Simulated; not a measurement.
# Sm2O2, PBE: a self-consistent calculation at fixed positions

Program: an electronic-structure code (development build), plane waves with its own PAW datasets. The cell is a known structure type with other elements put in, at an estimated volume. It was generated, and needn't be a real material.

## Input

Lengths are in Å, energies in eV and positions fractional. Keys for the starting density, mixing and convergence are left out.

```yaml
crystal:
  lattice:
    - [5.05108558, 2.52554279, 2.52554279]
    - [2.52554279, 5.05108558, 2.52554279]
    - [2.52554279, 2.52554279, 5.05108558]
  atoms:
    - { symbol: Sm, position: [0.0, 0.0, 0.0], spin: 6.0 }
    - { symbol: Sm, position: [0.5, 0.5, 0.5], spin: 6.0 }
    - { symbol: O, position: [0.25, 0.25, 0.25] }
    - { symbol: O, position: [0.75, 0.75, 0.75] }
kpoints:
  mp_grid: { grid: [6, 6, 6], shift: [0.5, 0.5, 0.5] }
magnetization:
  spin_polarized: true
scf:
  occupations: { method: fermi_dirac }
hamiltonian:
  pseudopotentials: { kind: paw }
  xc: pbe
basis:
  ecutwfc: 420
```

## Result

- Free energy: -17630.4295 eV per cell, -4407.6074 eV per atom (its zero depends on the PAW datasets)
- Energy extrapolated to zero smearing: -17630.2226 eV per cell
- Valence electrons: 44
- k-points at the start of the run: 28
- Spin: collinear
- Total spin moment of the cell: about 11.8 μB

Electrons near each atom are the smooth valence density's integral over a sphere (radii in Å: Sm 1.40, O 0.95). The spheres may overlap, only waves up to 11 Å⁻¹ are summed, and the values aren't ionic charges. The spin moments are the program's own, from other spheres that don't overlap.

| Atom | Electrons | Spin moment, μB |
|---|---|---|
| Sm 1 | 13.86 | 5.50 |
| Sm 2 | 13.86 | 5.50 |
| O 3 | 5.63 | -0.08 |
| O 4 | 5.63 | -0.08 |

Long-wave Fourier components of the smooth valence density, as its integral over the cell times exp(-iG·r), in electrons:

| h k l | d, Å | Re | Im |
|---|---|---|---|
| 0 1 1 | 2.916 | 8.23 | 0.00 |
| 1 0 1 | 2.916 | 8.23 | 0.00 |
| 2 2 2 | 2.916 | 8.24 | 0.00 |
| 1 1 0 | 2.916 | 8.23 | 0.00 |
| 1 1 2 | 2.526 | 22.6 | 0.00 |
| 1 2 1 | 2.526 | 22.6 | 0.00 |
| 2 1 1 | 2.526 | 22.6 | 0.00 |
| 1 -1 0 | 1.786 | 13.2 | 0.00 |
| 2 3 3 | 1.786 | 13.2 | 0.00 |
| 0 1 -1 | 1.786 | 13.2 | 0.00 |
| 1 0 -1 | 1.786 | 13.2 | 0.00 |
| 3 2 3 | 1.786 | 13.2 | 0.00 |
| 3 3 2 | 1.786 | 13.2 | 0.00 |
| 0 2 0 | 1.523 | 1.96 | 0.00 |

This state isn't known to be the ground state. An open f shell has many self-consistent states, and a run often ends in a higher one.
